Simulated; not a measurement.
# HgO2Rb2, PBE: a self-consistent calculation at fixed positions

Program: an electronic-structure code (development build), plane waves with its own PAW datasets. The cell is strained, with displaced atoms. It was generated, and needn't be a real material.

## Input

Lengths are in Å, energies in eV and positions fractional. Keys for the starting density, mixing and convergence are left out.

```yaml
crystal:
  lattice:
    - [-0.037212, 4.218134, 0.02119]
    - [4.00605, -0.037212, -0.010099]
    - [2.00179, 2.054012, -7.246699]
  atoms:
    - { symbol: Hg, position: [0.003439, 0.004422, 0.004681] }
    - { symbol: O, position: [0.142273, 0.130584, 0.725264] }
    - { symbol: O, position: [0.876301, 0.867859, 0.280362] }
    - { symbol: Rb, position: [0.333275, 0.355651, 0.323264] }
    - { symbol: Rb, position: [0.647808, 0.663673, 0.667505] }
kpoints:
  mp_grid: { grid: [5, 5, 3], shift: [0.0, 0.0, 0.5] }
magnetization:
  spin_polarized: false
scf:
  occupations: { method: cold, width: 0.1312 }
  lower_state_search: "off"
hamiltonian:
  pseudopotentials: { kind: paw }
  xc: pbe
basis:
  ecutwfc: 420
```

## Result

- Free energy: -21483.2024 eV per cell, -4296.6405 eV per atom (its zero depends on the PAW datasets)
- Energy extrapolated to zero smearing: -21483.2024 eV per cell
- Valence electrons: 50
- k-points at the start of the run: 38
- Spin: not polarised

Electrons near each atom are the smooth valence density's integral over a sphere (radii in Å: Hg 1.40, O 0.95, Rb 1.40). The spheres may overlap, only waves up to 11 Å⁻¹ are summed, and the values aren't ionic charges.

| Atom | Electrons |
|---|---|
| Hg 1 | 18.78 |
| O 2 | 5.54 |
| O 3 | 5.56 |
| Rb 4 | 7.49 |
| Rb 5 | 7.49 |

Long-wave Fourier components of the smooth valence density, as the integral over the cell of the density times exp(-iG·r), in electrons:

| h k l | d, Å | Re | Im |
|---|---|---|---|
| 0 0 1 | 7.252 | 8.95 | -0.69 |
| 1 0 0 | 4.061 | 16.1 | -1.11 |
| 1 0 1 | 4.039 | 16.2 | -1.74 |
| 0 1 1 | 3.866 | 16.0 | -0.77 |
| 0 1 0 | 3.856 | 15.6 | 0.00 |
| 0 0 2 | 3.626 | -1.30 | -0.83 |
| 1 0 -1 | 3.194 | 14.1 | 0.69 |
| 1 0 2 | 3.163 | 13.6 | 0.77 |
| 0 1 2 | 3.092 | 13.2 | -0.87 |
| 0 1 -1 | 3.077 | 13.5 | -0.92 |
| 1 -1 0 | 2.931 | 29.0 | 0.48 |
| 1 1 1 | 2.878 | 28.5 | -1.35 |
| 1 -1 -1 | 2.727 | 6.28 | 0.16 |
| 1 -1 1 | 2.708 | 6.71 | -0.65 |

This state isn't known to be the ground state.
